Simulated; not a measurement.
# S3Al, r2SCAN: a self-consistent calculation at fixed positions

Program: an electronic-structure code (development build), plane waves with its own PAW datasets. The system is an isolated atom, molecule or cluster in a periodic box.

## Input

Lengths are in Å, energies in eV and positions fractional. Keys for the starting density, mixing and convergence are left out.

```yaml
crystal:
  lattice:
    - [12.160668, 0.0, 0.0]
    - [0.0, 9.955666, 0.0]
    - [0.0, 0.0, 11.896613]
  atoms:
    - { symbol: S, position: [0.501428805, 0.546789964, 0.624103935] }
    - { symbol: Al, position: [0.498265593, 0.550819629, 0.451431585] }
    - { symbol: S, position: [0.367733894, 0.454902353, 0.375896065] }
    - { symbol: S, position: [0.632266106, 0.449180371, 0.383911823] }
kpoints:
  mp_grid: { grid: [1, 1, 1], shift: [0.0, 0.0, 0.0] }
magnetization:
  spin_polarized: true
scf:
  occupations: { method: fermi_dirac }
hamiltonian:
  pseudopotentials: { kind: paw }
  xc: r2scan
basis:
  ecutwfc: 500
```

## Result

- Free energy: -3254.9623 eV per cell, -813.7406 eV per atom (its zero depends on the PAW datasets)
- Energy extrapolated to zero smearing: -3254.9493 eV per cell
- Valence electrons: 21
- k-points at the start of the run: 1
- Spin: collinear
- Total spin moment of the cell: about 3.0 μB

Electrons near each atom are the smooth valence density's integral over a sphere (radii in Å: S 1.32, Al 1.40). The spheres may overlap, only waves up to 11 Å⁻¹ are summed, and the values aren't ionic charges. The spin moments are the program's own, from other spheres that don't overlap.

| Atom | Electrons | Spin moment, μB |
|---|---|---|
| S 1 | 5.14 | 0.47 |
| Al 2 | 2.97 | -0.02 |
| S 3 | 5.13 | 0.51 |
| S 4 | 5.11 | 0.54 |

Long-wave Fourier components of the smooth valence density, as its integral over the cell times exp(-iG·r), in electrons:

| h k l | d, Å | Re | Im |
|---|---|---|---|
| 1 0 0 | 12.161 | -16.0 | 0.02 |
| 0 0 1 | 11.897 | -14.8 | -4.52 |
| 0 1 0 | 9.956 | -18.4 | -1.10 |
| 1 0 1 | 8.504 | 11.2 | 1.69 |
| 1 0 -1 | 8.504 | 11.5 | -1.99 |
| 1 1 0 | 7.703 | 14.2 | 0.07 |
| 1 -1 0 | 7.703 | 13.9 | -0.02 |
| 0 1 1 | 7.635 | 9.90 | 4.62 |
| 0 1 -1 | 7.635 | 16.1 | -3.29 |
| 1 1 1 | 6.466 | -7.60 | -1.51 |
| 1 1 -1 | 6.466 | -12.6 | 1.81 |
| 1 -1 1 | 6.466 | -11.9 | -1.50 |
| 1 -1 -1 | 6.466 | -7.74 | 1.60 |
| 2 0 0 | 6.080 | 5.81 | -0.04 |

This state isn't known to be the ground state.
